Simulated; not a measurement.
# Li2Au2SnY, r2SCAN: a self-consistent calculation at fixed positions

Program: an electronic-structure code (development build), plane waves with its own PAW datasets. The cell is a crystal's, with a point defect. It was generated, and needn't be a real material.

## Input

Lengths are in Å, energies in eV and positions fractional. Keys for the starting density, mixing and convergence are left out.

```yaml
crystal:
  lattice:
    - [2.395205, 4.002074, 0.012225]
    - [-2.286564, 3.93935, -0.104171]
    - [0.150441, -0.068612, 5.998297]
  atoms:
    - { symbol: Li, position: [0.984269, 0.989243, 0.993648] }
    - { symbol: Li, position: [0.025794, 0.055549, 0.495277] }
    - { symbol: Au, position: [0.311755, 0.367772, 0.287922] }
    - { symbol: Au, position: [0.714366, 0.640048, 0.73152] }
    - { symbol: Sn, position: [0.669626, 0.672185, 0.20345] }
    - { symbol: "Y", position: [0.324371, 0.376924, 0.790067] }
kpoints:
  mp_grid: { grid: [5, 5, 3], shift: [0.5, 0.5, 0.0] }
magnetization:
  spin_polarized: false
scf:
  occupations: { method: fermi_dirac }
  lower_state_search: "off"
hamiltonian:
  pseudopotentials: { kind: paw }
  xc: r2scan
basis:
  ecutwfc: 500
```

## Result

- Free energy: -36637.8627 eV per cell, -6106.3105 eV per atom (its zero depends on the PAW datasets)
- Energy extrapolated to zero smearing: -36637.8204 eV per cell
- Valence electrons: 69
- k-points at the start of the run: 38
- Spin: not polarised

Electrons near each atom are the smooth valence density's integral over a sphere (radii in Å: Li 1.40, Au 1.40, Sn 1.40, Y 1.40). The spheres may overlap, only waves up to 11 Å⁻¹ are summed, and the values aren't ionic charges.

| Atom | Electrons |
|---|---|
| Li 1 | 2.80 |
| Li 2 | 2.77 |
| Au 3 | 18.01 |
| Au 4 | 18.12 |
| Sn 5 | 12.33 |
| Y 6 | 9.10 |

Long-wave Fourier components of the smooth valence density, as its integral over the cell times exp(-iG·r), in electrons:

| h k l | d, Å | Re | Im |
|---|---|---|---|
| 0 0 1 | 5.991 | -0.30 | -2.50 |
| 1 0 0 | 4.079 | -12.4 | 3.24 |
| 0 1 0 | 3.981 | -24.2 | 3.86 |
| 1 1 0 | 3.969 | -18.3 | -0.97 |
| 1 0 1 | 3.422 | -12.1 | 6.45 |
| 0 1 -1 | 3.403 | 8.39 | 2.94 |
| 1 1 -1 | 3.346 | -8.19 | -1.60 |
| 1 0 -1 | 3.323 | 11.0 | -0.69 |
| 1 1 1 | 3.273 | 9.21 | -0.43 |
| 0 1 1 | 3.235 | -6.56 | 3.39 |
| 0 0 2 | 2.996 | -29.6 | 0.97 |
| 0 1 -2 | 2.459 | 10.4 | -2.80 |
| 1 0 2 | 2.452 | 23.8 | -3.06 |
| 1 1 -2 | 2.419 | 26.4 | -0.62 |

This state isn't known to be the ground state.
